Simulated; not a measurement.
# V2H, r2SCAN +U: a self-consistent calculation at fixed positions

Program: an electronic-structure code (development build), plane waves with its own PAW datasets. The cell is a known structure type with other elements put in, at an estimated volume. It was generated, and needn't be a real material.

## Input

Lengths are in Å, energies in eV and positions fractional. Keys for the starting density, mixing and convergence are left out.

```yaml
crystal:
  lattice:
    - [2.818453, 0.0, 0.0]
    - [-1.409227, 2.440855, 0.0]
    - [0.0, 0.0, 4.587934]
  atoms:
    - { symbol: V, position: [0.6667, 0.3333, 0.803], spin: 2.0 }
    - { symbol: V, position: [0.3333, 0.6667, 0.254], spin: 2.0 }
    - { symbol: H, position: [0.0, 0.0, 0.027] }
kpoints:
  mp_grid: { grid: [7, 7, 4], shift: [0.0, 0.0, 0.0] }
magnetization:
  spin_polarized: true
scf:
  occupations: { method: fermi_dirac, width: 0.0107 }
hamiltonian:
  pseudopotentials: { kind: paw }
  xc: r2scan
  hubbard: { projectors: atomic, sites: [{ species: V, l: d, u_eff: 3.92 }] }
basis:
  ecutwfc: 500
```

## Result

- Free energy: -5843.3257 eV per cell, -1947.7752 eV per atom (its zero depends on the PAW datasets)
- Energy extrapolated to zero smearing: -5843.3255 eV per cell
- Valence electrons: 27
- k-points at the start of the run: 99 (the crystal's symmetry wasn't imposed)
- Spin: collinear
- Total spin moment of the cell: about -0.3 μB

Electrons near each atom are the smooth valence density's integral over a sphere (radii in Å: V 1.40, H 0.66). The spheres may overlap, only waves up to 11 Å⁻¹ are summed, and the values aren't ionic charges. The spin moments are the program's own, from other spheres that don't overlap.

| Atom | Electrons | Spin moment, μB |
|---|---|---|
| V 1 | 12.48 | -2.26 |
| V 2 | 12.42 | 2.15 |
| H 3 | 0.78 | -0.01 |

Long-wave Fourier components of the smooth valence density, as its integral over the cell times exp(-iG·r), in electrons:

| h k l | d, Å | Re | Im |
|---|---|---|---|
| 0 0 1 | 4.588 | 4.00 | -0.68 |
| 0 1 0 | 2.441 | -6.66 | -0.02 |
| 1 -1 0 | 2.441 | -6.64 | -0.05 |
| 1 0 0 | 2.441 | -6.63 | 0.05 |
| 0 0 2 | 2.294 | -11.3 | 4.24 |
| 0 1 1 | 2.155 | 10.2 | -1.82 |
| 0 1 -1 | 2.155 | -11.1 | -2.02 |
| 1 -1 1 | 2.155 | 10.1 | -1.87 |
| 1 -1 -1 | 2.155 | -11.2 | -2.03 |
| 1 0 1 | 2.155 | -11.2 | 2.03 |
| 1 0 -1 | 2.155 | 10.1 | 1.87 |
| 0 1 2 | 1.672 | 6.68 | -2.53 |
| 0 1 -2 | 1.672 | 2.15 | 0.87 |
| 1 -1 2 | 1.672 | 6.64 | -2.43 |

This state isn't known to be the ground state.
